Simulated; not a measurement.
# O4Nd2Ca2, a composed functional: a self-consistent calculation at fixed positions

Program: an electronic-structure code (development build), plane waves with its own PAW datasets. The cell is a known structure type with other elements put in, at an estimated volume. It was generated, and needn't be a real material.

## Input

Lengths are in Å, energies in eV and positions fractional. Keys for the starting density, mixing and convergence are left out.

```yaml
crystal:
  lattice:
    - [0.0, 4.820986, 0.0]
    - [4.820986, 0.0, 0.0]
    - [2.410493, 2.410493, -5.440431]
  atoms:
    - { symbol: O, position: [0.219, 0.219, 0.562] }
    - { symbol: O, position: [0.969, 0.469, 0.062] }
    - { symbol: O, position: [0.531, 0.031, 0.938] }
    - { symbol: O, position: [0.781, 0.781, 0.438] }
    - { symbol: Nd, position: [0.0, 0.0, 0.0] }
    - { symbol: Nd, position: [0.75, 0.25, 0.5] }
    - { symbol: Ca, position: [0.5, 0.5, 0.0] }
    - { symbol: Ca, position: [0.25, 0.75, 0.5] }
kpoints:
  mp_grid: { grid: [4, 4, 4], shift: [0.0, 0.0, 0.0] }
magnetization:
  spin_polarized: false
scf:
  occupations: { method: fermi_dirac }
  lower_state_search: "off"
hamiltonian:
  pseudopotentials: { kind: paw }
  xc: { exchange: b88, correlation: lda }
basis:
  ecutwfc: 420
```

## Result

- Free energy: -20853.1717 eV per cell, -2606.6465 eV per atom (its zero depends on the PAW datasets)
- Energy extrapolated to zero smearing: -20852.7049 eV per cell
- Valence electrons: 72
- k-points at the start of the run: 13
- Spin: not polarised

Electrons near each atom are the smooth valence density's integral over a sphere (radii in Å: O 0.95, Nd 1.40, Ca 1.40). The spheres may overlap, only waves up to 11 Å⁻¹ are summed, and the values aren't ionic charges.

| Atom | Electrons |
|---|---|
| O 1 | 5.69 |
| O 2 | 5.69 |
| O 3 | 5.69 |
| O 4 | 5.69 |
| Nd 5 | 11.74 |
| Nd 6 | 11.74 |
| Ca 7 | 8.61 |
| Ca 8 | 8.61 |

Long-wave Fourier components of the smooth valence density, as its integral over the cell times exp(-iG·r), in electrons:

| h k l | d, Å | Re | Im |
|---|---|---|---|
| 0 1 0 | 4.408 | 4.35 | -4.35 |
| 0 1 1 | 4.408 | 4.35 | 4.35 |
| 1 0 0 | 4.408 | 4.35 | 4.35 |
| 1 0 1 | 4.408 | 4.35 | -4.35 |
| 0 1 2 | 2.898 | -4.12 | 4.12 |
| 0 1 -1 | 2.898 | -4.12 | -4.12 |
| 1 0 2 | 2.898 | -4.12 | -4.12 |
| 1 0 -1 | 2.898 | -4.12 | 4.12 |
| 1 1 0 | 2.889 | 7.18 | 0.00 |
| 1 1 2 | 2.889 | 7.18 | 0.00 |
| 1 -1 1 | 2.889 | 7.18 | 0.00 |
| 1 -1 -1 | 2.889 | 7.18 | 0.00 |
| 0 0 2 | 2.720 | 34.5 | 0.00 |
| 0 2 1 | 2.410 | 34.2 | 0.00 |

This state isn't known to be the ground state.
